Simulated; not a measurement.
# Cu2ZnSnS4, r2SCAN: a self-consistent calculation at fixed positions

Program: an electronic-structure code (development build), plane waves with its own PAW datasets. The cell is strained, with displaced atoms. It was generated, and needn't be a real material.

## Input

Lengths are in Å, energies in eV and positions fractional. Keys for the starting density, mixing and convergence are left out.

```yaml
crystal:
  lattice:
    - [-0.00846, 5.361407, -0.012078]
    - [5.387044, -0.00846, -0.00415]
    - [2.693435, 2.68853, -5.313611]
  atoms:
    - { symbol: Cu, position: [0.976164, 0.987358, 0.962471] }
    - { symbol: Cu, position: [0.75298, 0.294446, 0.487213] }
    - { symbol: Zn, position: [0.224958, 0.726966, 0.519064] }
    - { symbol: Sn, position: [0.486337, 0.53133, 0.97485] }
    - { symbol: S, position: [0.357807, 0.912135, 0.722847] }
    - { symbol: S, position: [0.150944, 0.093193, 0.26356] }
    - { symbol: S, position: [0.888091, 0.358163, 0.739953] }
    - { symbol: S, position: [0.632019, 0.638442, 0.242505] }
kpoints:
  mp_grid: { grid: [4, 4, 4], shift: [0.5, 0.0, 0.0] }
magnetization:
  spin_polarized: false
scf:
  occupations: { method: fermi_dirac }
  lower_state_search: "off"
hamiltonian:
  pseudopotentials: { kind: paw }
  xc: r2scan
basis:
  ecutwfc: 500
```

## Result

- Free energy: -26253.6956 eV per cell, -3281.7120 eV per atom (its zero depends on the PAW datasets)
- Energy extrapolated to zero smearing: -26253.6950 eV per cell
- Valence electrons: 88
- k-points at the start of the run: 32
- Spin: not polarised

Electrons near each atom are the smooth valence density's integral over a sphere (radii in Å: Cu 1.40, Zn 1.40, Sn 1.40, S 1.32). The spheres may overlap, only waves up to 11 Å⁻¹ are summed, and the values aren't ionic charges.

| Atom | Electrons |
|---|---|
| Cu 1 | 19.06 |
| Cu 2 | 18.77 |
| Zn 3 | 11.79 |
| Sn 4 | 12.35 |
| S 5 | 5.58 |
| S 6 | 5.47 |
| S 7 | 5.67 |
| S 8 | 5.60 |

Long-wave Fourier components of the smooth valence density, as its integral over the cell times exp(-iG·r), in electrons:

| h k l | d, Å | Re | Im |
|---|---|---|---|
| 0 0 1 | 5.306 | -0.90 | 5.51 |
| 0 1 1 | 4.806 | 10.0 | 12.4 |
| 0 1 0 | 4.800 | 1.98 | -2.99 |
| 1 0 1 | 4.794 | 5.95 | -1.08 |
| 1 0 0 | 4.777 | 8.07 | 7.58 |
| 1 -1 0 | 3.806 | 0.28 | -2.14 |
| 1 1 1 | 3.794 | -1.08 | 10.3 |
| 1 -1 1 | 3.096 | 44.1 | 1.48 |
| 1 1 2 | 3.092 | 42.0 | 20.7 |
| 1 -1 -1 | 3.090 | 46.8 | 13.2 |
| 1 1 0 | 3.080 | 44.3 | -10.4 |
| 0 1 2 | 2.959 | 3.21 | 0.73 |
| 1 0 2 | 2.958 | 1.68 | 12.5 |
| 0 1 -1 | 2.954 | 12.5 | 6.14 |

This state isn't known to be the ground state.
